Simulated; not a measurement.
# PtCe, PBE: a self-consistent calculation at fixed positions

Program: an electronic-structure code (development build), plane waves with its own PAW datasets. The cell is a known structure type with other elements put in, at an estimated volume. It was generated, and needn't be a real material.

## Input

Lengths are in Å, energies in eV and positions fractional. Keys for the starting density, mixing and convergence are left out.

```yaml
crystal:
  lattice:
    - [2.594027, 1.497659, 2.145828]
    - [-2.594027, 1.497659, 2.145828]
    - [0.0, -2.995329, 2.145828]
  atoms:
    - { symbol: Pt, position: [0.0, 0.0, 0.0] }
    - { symbol: Ce, position: [0.5, 0.5, 0.5] }
kpoints:
  mp_grid: { grid: [5, 5, 5], shift: [0.5, 0.5, 0.5] }
magnetization:
  spin_polarized: false
scf:
  occupations: { method: fermi_dirac }
  lower_state_search: "off"
hamiltonian:
  pseudopotentials: { kind: paw }
  xc: pbe
basis:
  ecutwfc: 420
```

## Result

- Free energy: -19100.4982 eV per cell, -9550.2491 eV per atom (its zero depends on the PAW datasets)
- Energy extrapolated to zero smearing: -19100.3703 eV per cell
- Valence electrons: 30
- k-points at the start of the run: 19
- Spin: not polarised

Electrons near each atom are the smooth valence density's integral over a sphere (radii in Å: Pt 1.40, Ce 1.40). The spheres may overlap, only waves up to 11 Å⁻¹ are summed, and the values aren't ionic charges.

| Atom | Electrons |
|---|---|
| Pt 1 | 16.87 |
| Ce 2 | 9.29 |

Long-wave Fourier components of the smooth valence density, as the integral over the cell of the density times exp(-iG·r), in electrons:

| h k l | d, Å | Re | Im |
|---|---|---|---|
| 0 0 1 | 3.684 | 6.71 | 0.00 |
| 0 1 0 | 3.684 | 6.71 | 0.00 |
| 1 0 0 | 3.684 | 6.71 | 0.00 |
| 0 1 1 | 2.617 | 12.9 | 0.00 |
| 1 1 0 | 2.617 | 12.9 | 0.00 |
| 1 0 1 | 2.617 | 12.9 | 0.00 |
| 0 1 -1 | 2.594 | 12.7 | 0.00 |
| 1 0 -1 | 2.594 | 12.7 | 0.00 |
| 1 -1 0 | 2.594 | 12.7 | 0.00 |
| 1 1 1 | 2.146 | 4.97 | 0.00 |
| 1 1 -1 | 2.121 | 4.92 | 0.00 |
| 1 -1 -1 | 2.121 | 4.92 | 0.00 |
| 1 -1 1 | 2.121 | 4.92 | 0.00 |
| 0 0 2 | 1.842 | 6.40 | 0.00 |

This state isn't known to be the ground state. Spin polarisation was switched off, and a magnetic state may lie much lower.
